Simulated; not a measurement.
# Rb4Sb6, r2SCAN with spin-orbit coupling: a self-consistent calculation at fixed positions

Program: an electronic-structure code (development build), plane waves with its own PAW datasets. The cell is a known structure type with other elements put in, then strained and with its atoms displaced. It was generated, and needn't be a real material.

## Input

Lengths are in Å, energies in eV and positions fractional. Keys for the starting density, mixing and convergence are left out.

```yaml
crystal:
  lattice:
    - [-0.072477, 7.211322, -0.041111]
    - [6.786558, -0.072477, 0.056756]
    - [3.28923, 3.618542, -8.561761]
  atoms:
    - { symbol: Rb, position: [0.282318, 0.756776, 0.498548] }
    - { symbol: Sb, position: [0.015396, 0.277622, 0.024383] }
    - { symbol: Sb, position: [0.667091, 0.983651, 0.990796] }
    - { symbol: Sb, position: [0.002387, 0.700619, 0.018924] }
    - { symbol: Sb, position: [0.305475, 0.039284, 0.98185] }
    - { symbol: Sb, position: [0.104617, 0.127001, 0.72804] }
    - { symbol: Sb, position: [0.851768, 0.876044, 0.268905] }
    - { symbol: Rb, position: [0.397007, 0.394562, 0.236978] }
    - { symbol: Rb, position: [0.604946, 0.587969, 0.792826] }
    - { symbol: Rb, position: [0.774334, 0.233583, 0.503786] }
kpoints:
  mp_grid: { grid: [3, 3, 2], shift: [0.0, 0.0, 0.5] }
magnetization:
  noncollinear: true
  spin_orbit: true
scf:
  occupations: { method: gaussian, width: 0.072 }
hamiltonian:
  pseudopotentials: { kind: paw_fr }
  xc: r2scan
basis:
  ecutwfc: 500
```

## Result

- Free energy: -52026.0912 eV per cell, -5202.6091 eV per atom (its zero depends on the PAW datasets)
- Energy extrapolated to zero smearing: -52026.0865 eV per cell
- Valence electrons: 126
- k-points at the start of the run: 9
- Spin: spinor wavefunctions, with every site's spin moment under 0.01 μB

Electrons near each atom are the smooth valence density's integral over a sphere (radii in Å: Rb 1.40, Sb 1.40). The spheres may overlap, only waves up to 11 Å⁻¹ are summed, and the values aren't ionic charges.

| Atom | Electrons |
|---|---|
| Rb 1 | 7.45 |
| Sb 2 | 13.16 |
| Sb 3 | 13.09 |
| Sb 4 | 13.07 |
| Sb 5 | 13.20 |
| Sb 6 | 13.03 |
| Sb 7 | 13.08 |
| Rb 8 | 7.44 |
| Rb 9 | 7.44 |
| Rb 10 | 7.45 |

Long-wave Fourier components of the smooth valence density, as its integral over the cell times exp(-iG·r), in electrons:

| h k l | d, Å | Re | Im |
|---|---|---|---|
| 0 0 1 | 8.568 | 38.7 | -1.52 |
| 1 0 1 | 6.672 | 21.2 | -3.29 |
| 1 0 0 | 6.619 | 21.7 | 0.25 |
| 0 1 0 | 6.343 | 27.4 | -3.09 |
| 0 1 1 | 6.274 | 24.4 | 1.22 |
| 1 -1 0 | 4.993 | 13.1 | 5.08 |
| 1 1 1 | 4.891 | 3.40 | 4.22 |
| 1 0 2 | 4.502 | -0.10 | -14.0 |
| 1 0 -1 | 4.453 | -0.03 | -0.04 |
| 0 1 -1 | 4.405 | 2.34 | -3.52 |
| 1 -1 1 | 4.351 | 2.05 | -3.49 |
| 0 1 2 | 4.335 | 3.50 | 2.49 |
| 0 0 2 | 4.284 | 22.7 | -0.79 |
| 1 -1 -1 | 4.277 | -1.57 | -3.20 |

This state isn't known to be the ground state.
